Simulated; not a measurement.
# Ho2H4, PBE: a self-consistent calculation at fixed positions

Program: an electronic-structure code (development build), plane waves with its own PAW datasets. The cell is strained, with displaced atoms. It was generated, and needn't be a real material.

## Input

Lengths are in Å, energies in eV and positions fractional. Keys for the starting density, mixing and convergence are left out.

```yaml
crystal:
  lattice:
    - [-2.685433, 0.08631, 2.627959]
    - [2.555947, 0.090256, 2.498473]
    - [0.003946, 5.231929, 0.176567]
  atoms:
    - { symbol: Ho, position: [0.9796, 0.995555, 0.985598] }
    - { symbol: Ho, position: [0.482834, 0.504871, 0.500209] }
    - { symbol: H, position: [0.986505, 0.513653, 0.253904] }
    - { symbol: H, position: [0.503766, 0.015151, 0.742276] }
    - { symbol: H, position: [0.005401, 0.509768, 0.752037] }
    - { symbol: H, position: [0.50774, 0.000772, 0.249947] }
kpoints:
  mp_grid: { grid: [5, 5, 4], shift: [0.5, 0.5, 0.5] }
magnetization:
  spin_polarized: false
scf:
  occupations: { method: fermi_dirac, width: 0.1455 }
  lower_state_search: "off"
hamiltonian:
  pseudopotentials: { kind: paw }
  xc: pbe
basis:
  ecutwfc: 420
```

## Result

- Free energy: -22701.5589 eV per cell, -3783.5931 eV per atom (its zero depends on the PAW datasets)
- Energy extrapolated to zero smearing: -22700.5164 eV per cell
- Valence electrons: 46
- k-points at the start of the run: 50
- Spin: not polarised

Electrons near each atom are the smooth valence density's integral over a sphere (radii in Å: Ho 1.40, H 0.66). The spheres may overlap, only waves up to 11 Å⁻¹ are summed, and the values aren't ionic charges.

| Atom | Electrons |
|---|---|
| Ho 1 | 18.99 |
| Ho 2 | 19.00 |
| H 3 | 0.69 |
| H 4 | 0.71 |
| H 5 | 0.71 |
| H 6 | 0.69 |

Long-wave Fourier components of the smooth valence density, as the integral over the cell of the density times exp(-iG·r), in electrons:

| h k l | d, Å | Re | Im |
|---|---|---|---|
| 0 0 1 | 5.223 | -0.13 | 1.61 |
| 1 0 0 | 3.753 | -0.04 | 0.42 |
| 0 1 0 | 3.570 | 0.00 | 0.93 |
| 1 0 1 | 3.118 | 27.6 | 4.50 |
| 0 1 1 | 3.019 | 27.3 | 1.16 |
| 1 0 -1 | 2.982 | 26.9 | 1.97 |
| 0 1 -1 | 2.880 | 26.3 | -1.20 |
| 1 -1 0 | 2.618 | 21.6 | 2.78 |
| 0 0 2 | 2.611 | 21.5 | 2.17 |
| 1 1 0 | 2.556 | 21.2 | 3.01 |
| 1 1 1 | 2.361 | -0.37 | 1.89 |
| 1 -1 -1 | 2.344 | 0.16 | -1.43 |
| 1 -1 1 | 2.337 | -0.08 | 0.58 |
| 1 1 -1 | 2.237 | 0.14 | -0.14 |

This state isn't known to be the ground state. Spin polarisation was switched off, and a magnetic state may lie much lower.
